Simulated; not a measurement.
# Fe4C4O12, PBE +U: a self-consistent calculation at fixed positions

Program: an electronic-structure code (development build), plane waves with its own PAW datasets. The cell matches entry 9016640 of the Crystallography Open Database, at 0.994 times its volume per atom.

## Input

Lengths are in Å, energies in eV and positions fractional. Keys for the starting density, mixing and convergence are left out.

```yaml
crystal:
  lattice:
    - [0.0, 2.69382522, 10.18452487]
    - [4.66585918, 0.0, 0.0]
    - [0.0, -2.6938352, 5.09226244]
  atoms:
    - { symbol: Fe, position: [0.0, 0.0, 0.0] }
    - { symbol: Fe, position: [0.5, 0.5, 0.0] }
    - { symbol: Fe, position: [0.0, 0.5, 0.5] }
    - { symbol: Fe, position: [0.5, 0.0, 0.5] }
    - { symbol: C, position: [0.25, 0.0, 0.25] }
    - { symbol: C, position: [0.75, 0.5, 0.25] }
    - { symbol: C, position: [0.25, 0.5, 0.75] }
    - { symbol: C, position: [0.75, 0.0, 0.75] }
    - { symbol: O, position: [0.25, 0.2741, 0.25] }
    - { symbol: O, position: [0.75, 0.7741, 0.25] }
    - { symbol: O, position: [0.38705, 0.86295, 0.9759] }
    - { symbol: O, position: [0.88705, 0.36295, 0.9759] }
    - { symbol: O, position: [0.11295, 0.86295, 0.5241] }
    - { symbol: O, position: [0.61295, 0.36295, 0.5241] }
    - { symbol: O, position: [0.25, 0.2259, 0.75] }
    - { symbol: O, position: [0.75, 0.7259, 0.75] }
    - { symbol: O, position: [0.11295, 0.63705, 0.0241] }
    - { symbol: O, position: [0.61295, 0.13705, 0.0241] }
    - { symbol: O, position: [0.38705, 0.63705, 0.4759] }
    - { symbol: O, position: [0.88705, 0.13705, 0.4759] }
kpoints:
  mp_grid: { grid: [3, 4, 5], shift: [0.0, 0.5, 0.0] }
magnetization:
  spin_polarized: true
scf:
  occupations: { method: fermi_dirac }
hamiltonian:
  pseudopotentials: { kind: paw }
  xc: pbe
  hubbard:
    projectors: all-electron-ortho-atomic
    sites: [{ species: Fe, l: d, u_eff: 4.39 }]
basis:
  ecutwfc: 420
```

## Result

- Free energy: -25725.7981 eV per cell, -1286.2899 eV per atom (its zero depends on the PAW datasets)
- Energy extrapolated to zero smearing: -25725.7981 eV per cell
- Valence electrons: 152
- k-points at the start of the run: 30 (the crystal's symmetry wasn't imposed)
- Spin: collinear
- Total spin moment of the cell: about 0.0 μB

Electrons near each atom are the smooth valence density's integral over a sphere (radii in Å: Fe 1.40, C 1.06, O 0.95). The spheres may overlap, only waves up to 11 Å⁻¹ are summed, and the values aren't ionic charges. The spin moments are the program's own, from other spheres that don't overlap.

| Atom | Electrons | Spin moment, μB |
|---|---|---|
| Fe 1 | 15.31 | -3.47 |
| Fe 2 | 15.31 | -3.47 |
| Fe 3 | 15.31 | 3.47 |
| Fe 4 | 15.31 | 3.47 |
| C 5 | 6.06 | 0.00 |
| C 6 | 6.06 | 0.00 |
| C 7 | 6.06 | 0.00 |
| C 8 | 6.06 | 0.00 |
| O 9 | 6.01 | 0.00 |
| O 10 | 6.01 | 0.00 |
| O 11 | 6.01 | 0.00 |
| O 12 | 6.01 | 0.00 |
| O 13 | 6.01 | 0.00 |
| O 14 | 6.01 | 0.00 |
| O 15 | 6.01 | 0.00 |
| O 16 | 6.01 | 0.00 |
| O 17 | 6.01 | 0.00 |
| O 18 | 6.01 | 0.00 |
| O 19 | 6.01 | 0.00 |
| O 20 | 6.01 | 0.00 |

Long-wave Fourier components of the smooth valence density, as its integral over the cell times exp(-iG·r), in electrons:

| h k l | d, Å | Re | Im |
|---|---|---|---|
| 1 1 0 | 3.906 | 0.06 | 0.00 |
| 1 -1 0 | 3.906 | -0.06 | 0.00 |
| 1 1 1 | 3.572 | 26.0 | 0.00 |
| 1 -1 1 | 3.572 | 26.0 | 0.00 |
| 2 0 0 | 3.572 | 25.8 | 0.00 |
| 2 0 2 | 2.776 | 62.4 | 0.00 |
| 3 1 1 | 2.776 | 62.4 | 0.00 |
| 3 -1 1 | 2.776 | 62.4 | 0.00 |
| 4 0 2 | 2.546 | -13.1 | 0.00 |
| 3 1 2 | 2.437 | 0.35 | 0.00 |
| 3 -1 2 | 2.437 | -0.35 | 0.00 |
| 0 2 0 | 2.333 | 25.8 | 0.00 |
| 1 1 -1 | 2.333 | 25.6 | 0.00 |
| 1 -1 -1 | 2.333 | 25.6 | 0.00 |

This state isn't known to be the ground state.
